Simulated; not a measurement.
# SnSb, PBE: a self-consistent calculation at fixed positions

Program: an electronic-structure code (development build), plane waves with its own PAW datasets. The cell is a crystal's, with a point defect. It was generated, and needn't be a real material.

## Input

Lengths are in Å, energies in eV and positions fractional. Keys for the starting density, mixing and convergence are left out.

```yaml
crystal:
  lattice:
    - [-1.494408, 1.499199, 2.389601]
    - [2.960173, -0.072948, 0.026888]
    - [1.348511, 4.39772, -2.417528]
  atoms:
    - { symbol: Sn, position: [0.016218, 0.982173, 0.002432] }
    - { symbol: Sb, position: [0.420402, 0.969483, 0.493169] }
kpoints:
  mp_grid: { grid: [6, 7, 4], shift: [0.0, 0.5, 0.5] }
magnetization:
  spin_polarized: false
scf:
  occupations: { method: gaussian, width: 0.0109 }
  lower_state_search: "off"
hamiltonian:
  pseudopotentials: { kind: paw }
  xc: pbe
basis:
  ecutwfc: 420
```

## Result

- Free energy: -12507.4188 eV per cell, -6253.7094 eV per atom (its zero depends on the PAW datasets)
- Energy extrapolated to zero smearing: -12507.4187 eV per cell
- Valence electrons: 29
- k-points at the start of the run: 84
- Spin: not polarised

Electrons near each atom are the smooth valence density's integral over a sphere (radii in Å: Sn 1.40, Sb 1.40). The spheres may overlap, only waves up to 11 Å⁻¹ are summed, and the values aren't ionic charges.

| Atom | Electrons |
|---|---|
| Sn 1 | 12.41 |
| Sb 2 | 13.25 |

Long-wave Fourier components of the smooth valence density, as its integral over the cell times exp(-iG·r), in electrons:

| h k l | d, Å | Re | Im |
|---|---|---|---|
| 0 0 1 | 5.047 | -0.87 | -0.69 |
| 1 0 0 | 2.810 | 0.30 | -4.80 |
| 1 -1 0 | 2.583 | -0.48 | -3.85 |
| 0 1 0 | 2.541 | 14.4 | 2.23 |
| 0 0 2 | 2.523 | 14.4 | 0.44 |
| 0 1 1 | 2.511 | -0.51 | -1.09 |
| 1 0 1 | 2.503 | 13.2 | 3.08 |
| 1 -1 -1 | 2.501 | 13.9 | 0.62 |
| 1 0 -1 | 2.410 | 13.0 | 2.62 |
| 1 -1 1 | 2.140 | 11.4 | 0.89 |
| 0 1 -1 | 2.087 | -0.61 | -0.20 |
| 0 1 2 | 2.037 | 11.0 | 2.06 |
| 1 -1 -2 | 2.006 | -0.57 | -2.22 |
| 1 0 2 | 1.921 | 0.25 | -3.67 |

This state isn't known to be the ground state.
